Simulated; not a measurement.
# La2In4, PBE with spin-orbit coupling: a self-consistent calculation at fixed positions

Program: an electronic-structure code (development build), plane waves with its own PAW datasets. The cell is a known structure type with other elements put in, at an estimated volume. It was generated, and needn't be a real material.

## Input

Lengths are in Å, energies in eV and positions fractional. Keys for the starting density, mixing and convergence are left out.

```yaml
crystal:
  lattice:
    - [0.0, 4.450691, 4.450691]
    - [4.450691, 0.0, 4.450691]
    - [4.450691, 4.450691, 0.0]
  atoms:
    - { symbol: La, position: [0.0, 0.0, 0.0] }
    - { symbol: La, position: [0.25, 0.25, 0.25] }
    - { symbol: In, position: [0.625, 0.625, 0.625] }
    - { symbol: In, position: [0.125, 0.625, 0.625] }
    - { symbol: In, position: [0.625, 0.625, 0.125] }
    - { symbol: In, position: [0.625, 0.125, 0.625] }
kpoints:
  mp_grid: { grid: [4, 4, 4], shift: [0.0, 0.0, 0.0] }
magnetization:
  noncollinear: true
  spin_orbit: true
scf:
  occupations: { method: fermi_dirac }
hamiltonian:
  pseudopotentials: { kind: paw_fr }
  xc: pbe
basis:
  ecutwfc: 420
```

## Result

- Free energy: -34912.9206 eV per cell, -5818.8201 eV per atom (its zero depends on the PAW datasets)
- Energy extrapolated to zero smearing: -34912.8573 eV per cell
- Valence electrons: 74
- k-points at the start of the run: 8
- Spin: spinor wavefunctions, with every site's spin moment under 0.01 μB

Electrons near each atom are the smooth valence density's integral over a sphere (radii in Å: La 1.40, In 1.40). The spheres may overlap, only waves up to 11 Å⁻¹ are summed, and the values aren't ionic charges.

| Atom | Electrons |
|---|---|
| La 1 | 8.16 |
| La 2 | 8.16 |
| In 3 | 11.45 |
| In 4 | 11.45 |
| In 5 | 11.45 |
| In 6 | 11.45 |

Long-wave Fourier components of the smooth valence density, as the integral over the cell of the density times exp(-iG·r), in electrons:

| h k l | d, Å | Re | Im |
|---|---|---|---|
| 0 0 1 | 5.139 | -7.51 | 7.51 |
| 0 1 0 | 5.139 | -7.51 | 7.51 |
| 1 0 0 | 5.139 | -7.51 | 7.51 |
| 1 1 1 | 5.139 | -7.51 | -7.51 |
| 0 1 -1 | 3.147 | 8.41 | 0.00 |
| 1 0 -1 | 3.147 | 8.41 | 0.00 |
| 1 1 2 | 3.147 | 8.41 | 0.00 |
| 1 2 1 | 3.147 | 8.41 | 0.00 |
| 1 -1 0 | 3.147 | 8.41 | 0.00 |
| 2 1 1 | 3.147 | 8.41 | 0.00 |
| 1 1 -1 | 2.684 | 12.8 | -12.8 |
| 1 2 0 | 2.684 | 12.8 | 12.8 |
| 2 1 0 | 2.684 | 12.8 | 12.8 |
| 2 2 1 | 2.684 | 12.8 | -12.8 |

This state isn't known to be the ground state.
